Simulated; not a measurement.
# Bi4MnS7, PBE +U: a self-consistent calculation at fixed positions

Program: an electronic-structure code (development build), plane waves with its own PAW datasets. The cell is a slab in vacuum. It was generated, and needn't be a real material.

## Input

Lengths are in Å, energies in eV and positions fractional. Keys for the starting density, mixing and convergence are left out.

```yaml
crystal:
  lattice:
    - [3.960831, 0.0, 0.0]
    - [0.187719, -12.221187, 0.0]
    - [0.0, 0.0, 19.12766]
  atoms:
    - { symbol: Bi, position: [0.088259, 0.102939, 0.030552] }
    - { symbol: Bi, position: [0.593118, 0.016066, 0.199891] }
    - { symbol: Bi, position: [0.081756, 0.411978, 0.163692] }
    - { symbol: Bi, position: [0.539158, 0.693338, 0.064686] }
    - { symbol: Mn, position: [0.617556, 0.600314, 0.27471] }
    - { symbol: S, position: [0.618685, 0.414032, 0.255141] }
    - { symbol: S, position: [0.625415, 0.83625, 0.296307] }
    - { symbol: S, position: [0.111654, 0.918796, 0.118889] }
    - { symbol: S, position: [0.573961, 0.186737, 0.103619] }
    - { symbol: S, position: [0.080471, 0.631795, 0.179402] }
    - { symbol: S, position: [0.573415, 0.471279, 0.048257] }
    - { symbol: S, position: [0.106632, 0.12677, 0.28153] }
kpoints:
  mp_grid: { grid: [5, 2, 1], shift: [0.5, 0.5, 0.0] }
magnetization:
  spin_polarized: true
scf:
  occupations: { method: gaussian, width: 0.0378 }
hamiltonian:
  pseudopotentials: { kind: paw }
  xc: pbe
  hubbard:
    projectors: all-electron-ortho-atomic
    sites: [{ species: Mn, l: d, u_eff: 6.75 }]
basis:
  ecutwfc: 420
```

## Result

- Free energy: -59796.6995 eV per cell, -4983.0583 eV per atom (its zero depends on the PAW datasets)
- Energy extrapolated to zero smearing: -59796.6953 eV per cell
- Valence electrons: 117
- k-points at the start of the run: 5
- Spin: collinear
- Total spin moment of the cell: about 4.2 μB

Electrons near each atom are the smooth valence density's integral over a sphere (radii in Å: Bi 1.40, Mn 1.40, S 1.32). The spheres may overlap, only waves up to 11 Å⁻¹ are summed, and the values aren't ionic charges. The spin moments are the program's own, from other spheres that don't overlap.

| Atom | Electrons | Spin moment, μB |
|---|---|---|
| Bi 1 | 12.70 | 0.01 |
| Bi 2 | 12.64 | 0.01 |
| Bi 3 | 12.66 | 0.01 |
| Bi 4 | 12.56 | -0.01 |
| Mn 5 | 13.74 | 4.35 |
| S 6 | 5.37 | -0.04 |
| S 7 | 4.96 | -0.56 |
| S 8 | 5.17 | -0.01 |
| S 9 | 5.23 | 0.00 |
| S 10 | 5.21 | -0.04 |
| S 11 | 5.10 | 0.00 |
| S 12 | 5.01 | -0.11 |

Eigenvalues of the Hubbard occupation matrices (spin up; spin down):

- Mn 5 3d: 0.98 1.00 1.00 1.00 1.00; 0.01 0.02 0.02 0.03 0.09

Long-wave Fourier components of the smooth valence density, as its integral over the cell times exp(-iG·r), in electrons:

| h k l | d, Å | Re | Im |
|---|---|---|---|
| 0 0 1 | 19.128 | 51.7 | -81.8 |
| 0 1 0 | 12.221 | -3.47 | 2.94 |
| 0 1 1 | 10.299 | 7.32 | 3.11 |
| 0 1 -1 | 10.299 | -1.14 | -10.1 |
| 0 0 2 | 9.564 | -21.3 | -44.0 |
| 0 1 2 | 7.532 | 5.61 | -4.13 |
| 0 1 -2 | 7.532 | 13.1 | -4.34 |
| 0 0 3 | 6.376 | -1.40 | 0.95 |
| 0 2 0 | 6.111 | 19.1 | -22.5 |
| 0 2 1 | 5.821 | -5.28 | -30.1 |
| 0 2 -1 | 5.821 | 15.1 | 5.02 |
| 0 1 3 | 5.653 | 1.80 | 0.63 |
| 0 1 -3 | 5.653 | 3.71 | 10.7 |
| 0 2 2 | 5.149 | -16.2 | -13.9 |

This state isn't known to be the ground state.
